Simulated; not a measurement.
# Tl3Se4, LDA with spin-orbit coupling: a self-consistent calculation at fixed positions

Program: an electronic-structure code (development build), plane waves with its own PAW datasets. The cell is a crystal's, with a point defect. It was generated, and needn't be a real material.

## Input

Lengths are in Å, energies in eV and positions fractional. Keys for the starting density, mixing and convergence are left out.

```yaml
crystal:
  lattice:
    - [-3.89745, 4.080804, 3.617265]
    - [3.993754, -4.183133, 3.844842]
    - [3.983694, 4.269378, -3.734505]
  atoms:
    - { symbol: Tl, position: [0.740146, 0.748097, 0.019415] }
    - { symbol: Tl, position: [0.750186, 0.253813, 0.487377] }
    - { symbol: Tl, position: [0.252974, 0.748487, 0.51241] }
    - { symbol: Se, position: [0.664724, 0.159863, 0.869845] }
    - { symbol: Se, position: [0.154763, 0.317487, 0.476346] }
    - { symbol: Se, position: [0.328266, 0.85344, 0.168003] }
    - { symbol: Se, position: [0.821998, 0.673002, 0.496559] }
kpoints:
  mp_grid: { grid: [4, 3, 3], shift: [0.5, 0.0, 0.5] }
magnetization:
  noncollinear: true
  spin_orbit: true
scf:
  occupations: { method: cold, width: 0.166 }
hamiltonian:
  pseudopotentials: { kind: paw_fr }
  xc: lda
basis:
  ecutwfc: 420
```

## Result

- Free energy: -55074.9725 eV per cell, -7867.8532 eV per atom (its zero depends on the PAW datasets)
- Energy extrapolated to zero smearing: -55074.9761 eV per cell
- Valence electrons: 103
- k-points at the start of the run: 18
- Spin: spinor wavefunctions, with every site's spin moment under 0.01 μB

Electrons near each atom are the smooth valence density's integral over a sphere (radii in Å: Tl 1.40, Se 1.40). The spheres may overlap, only waves up to 11 Å⁻¹ are summed, and the values aren't ionic charges.

| Atom | Electrons |
|---|---|
| Tl 1 | 11.10 |
| Tl 2 | 11.31 |
| Tl 3 | 11.29 |
| Se 4 | 14.71 |
| Se 5 | 14.83 |
| Se 6 | 14.79 |
| Se 7 | 14.79 |

Long-wave Fourier components of the smooth valence density, as its integral over the cell times exp(-iG·r), in electrons:

| h k l | d, Å | Re | Im |
|---|---|---|---|
| 0 0 1 | 5.829 | -22.2 | -5.72 |
| 1 -1 0 | 5.704 | -22.9 | -0.53 |
| 0 1 -1 | 5.641 | 5.47 | 8.87 |
| 0 1 0 | 5.522 | 3.28 | 9.34 |
| 1 0 0 | 5.485 | -0.58 | 11.1 |
| 1 0 -1 | 5.374 | -4.43 | 11.9 |
| 1 -1 1 | 4.173 | -2.83 | -1.37 |
| 1 -1 -1 | 3.987 | -1.81 | -0.27 |
| 1 1 -1 | 3.729 | 23.8 | 1.49 |
| 0 1 -2 | 3.353 | -38.9 | 4.91 |
| 1 -2 1 | 3.339 | 25.9 | -5.42 |
| 1 0 1 | 3.320 | -33.7 | 7.78 |
| 0 1 1 | 3.279 | 31.2 | 4.81 |
| 1 -2 0 | 3.265 | -36.4 | -9.31 |

This state isn't known to be the ground state.
